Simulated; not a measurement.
# TiCr3, HSE06: a self-consistent calculation at fixed positions

Program: an electronic-structure code (development build), plane waves with its own PAW datasets. The cell is a known structure type with other elements put in, at an estimated volume. It was generated, and needn't be a real material.

## Input

Lengths are in Å, energies in eV and positions fractional. Keys for the starting density, mixing and convergence are left out.

```yaml
crystal:
  lattice:
    - [0.0, 3.67526705, 0.0]
    - [3.67526705, 0.0, 0.0]
    - [1.83763402, 1.83763402, -3.76156493]
  atoms:
    - { symbol: Ti, position: [0.0, 0.0, 0.0], spin: 1.0 }
    - { symbol: Cr, position: [0.5, 0.5, 0.0], spin: 3.0 }
    - { symbol: Cr, position: [0.75, 0.25, 0.5], spin: 3.0 }
    - { symbol: Cr, position: [0.25, 0.75, 0.5], spin: 3.0 }
kpoints:
  mp_grid: { grid: [5, 5, 5], shift: [0, 0, 0] }
magnetization:
  spin_polarized: true
scf:
  occupations: { method: fermi_dirac, width: 0.0293 }
hamiltonian:
  pseudopotentials: { kind: paw }
  xc: hse06
basis:
  ecutwfc: 420
```

## Result

- Free energy: -12626.3874 eV per cell, -3156.5969 eV per atom (its zero depends on the PAW datasets)
- Energy extrapolated to zero smearing: -12626.3857 eV per cell
- Valence electrons: 54
- k-points at the start of the run: 18
- Spin: collinear
- Total spin moment of the cell: about 3.2 μB

Electrons near each atom are the smooth valence density's integral over a sphere (radii in Å: Ti 1.40, Cr 1.40). The spheres may overlap, only waves up to 11 Å⁻¹ are summed, and the values aren't ionic charges. The spin moments are the program's own, from other spheres that don't overlap.

| Atom | Electrons | Spin moment, μB |
|---|---|---|
| Ti 1 | 11.38 | -0.23 |
| Cr 2 | 13.80 | -3.18 |
| Cr 3 | 13.79 | 3.18 |
| Cr 4 | 13.79 | 3.18 |

Long-wave Fourier components of the smooth valence density, as its integral over the cell times exp(-iG·r), in electrons:

| h k l | d, Å | Re | Im |
|---|---|---|---|
| 0 0 1 | 3.762 | -2.15 | 0.00 |
| 0 1 0 | 3.302 | -2.17 | 0.00 |
| 0 1 1 | 3.302 | -2.17 | 0.00 |
| 1 0 0 | 3.302 | -2.17 | 0.00 |
| 1 0 1 | 3.302 | -2.17 | 0.00 |
| 1 1 1 | 2.599 | -2.10 | 0.00 |
| 1 -1 0 | 2.599 | -2.10 | 0.00 |
| 1 1 0 | 2.138 | 26.4 | 0.00 |
| 1 1 2 | 2.138 | 26.4 | 0.00 |
| 1 -1 1 | 2.138 | 26.4 | 0.00 |
| 1 -1 -1 | 2.138 | 26.4 | 0.00 |
| 0 1 2 | 2.071 | -1.81 | 0.00 |
| 0 1 -1 | 2.071 | -1.81 | 0.00 |
| 1 0 2 | 2.071 | -1.81 | 0.00 |

This state isn't known to be the ground state.
